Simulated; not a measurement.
# Bi2Cl6Co2, PBE: a self-consistent calculation at fixed positions

Program: an electronic-structure code (development build), plane waves with its own PAW datasets. The cell is a known structure type with other elements put in, then strained and with its atoms displaced. It was generated, and needn't be a real material.

## Input

Lengths are in Å, energies in eV and positions fractional. Keys for the starting density, mixing and convergence are left out.

```yaml
crystal:
  lattice:
    - [3.687649, 6.195541, -0.114735]
    - [-3.512814, 6.094601, -0.03625]
    - [-0.065423, -0.072663, 5.932397]
  atoms:
    - { symbol: Bi, position: [0.378454, 0.293547, 0.744273] }
    - { symbol: Bi, position: [0.700892, 0.645078, 0.309934] }
    - { symbol: Cl, position: [0.170424, 0.147795, 0.261886] }
    - { symbol: Cl, position: [0.831347, 0.317682, 0.723007] }
    - { symbol: Cl, position: [0.713439, 0.144434, 0.276953] }
    - { symbol: Cl, position: [0.824952, 0.891226, 0.707329] }
    - { symbol: Cl, position: [0.162788, 0.679872, 0.297536] }
    - { symbol: Cl, position: [0.353223, 0.842975, 0.712655] }
    - { symbol: Co, position: [0.02982, 0.991791, 0.007386] }
    - { symbol: Co, position: [0.988615, 0.022043, 0.518172] }
kpoints:
  mp_grid: { grid: [3, 3, 3], shift: [0.0, 0.0, 0.0] }
magnetization:
  spin_polarized: false
scf:
  occupations: { method: tetrahedron }
  lower_state_search: "off"
hamiltonian:
  pseudopotentials: { kind: paw }
  xc: pbe
basis:
  ecutwfc: 420
```

## Result

- Free energy: -41522.2445 eV per cell, -4152.2244 eV per atom (its zero depends on the PAW datasets)
- Valence electrons: 106
- k-points at the start of the run: 14
- Spin: not polarised

Electrons near each atom are the smooth valence density's integral over a sphere (radii in Å: Bi 1.40, Cl 1.28, Co 1.39). The spheres may overlap, only waves up to 11 Å⁻¹ are summed, and the values aren't ionic charges.

| Atom | Electrons |
|---|---|
| Bi 1 | 12.50 |
| Bi 2 | 12.48 |
| Cl 3 | 6.17 |
| Cl 4 | 6.20 |
| Cl 5 | 6.20 |
| Cl 6 | 6.23 |
| Cl 7 | 6.13 |
| Cl 8 | 6.12 |
| Co 9 | 16.16 |
| Co 10 | 16.88 |

Long-wave Fourier components of the smooth valence density, as its integral over the cell times exp(-iG·r), in electrons:

| h k l | d, Å | Re | Im |
|---|---|---|---|
| 1 0 0 | 6.287 | 24.8 | 2.64 |
| 1 1 0 | 6.142 | 26.9 | -2.82 |
| 0 1 0 | 6.136 | 30.2 | -4.27 |
| 0 0 1 | 5.930 | -11.9 | 1.71 |
| 1 0 -1 | 4.382 | -7.67 | -1.57 |
| 1 1 -1 | 4.318 | 10.6 | -0.67 |
| 0 1 1 | 4.277 | 13.0 | 3.14 |
| 0 1 -1 | 4.251 | -10.5 | -5.84 |
| 1 0 1 | 4.248 | 8.03 | -13.0 |
| 1 1 1 | 4.216 | -9.28 | 2.19 |
| 2 1 0 | 3.602 | 36.1 | -5.42 |
| 1 -1 0 | 3.599 | 34.4 | -5.13 |
| 1 2 0 | 3.517 | 37.1 | -1.06 |
| 2 0 0 | 3.143 | 6.21 | 2.35 |

This state isn't known to be the ground state.
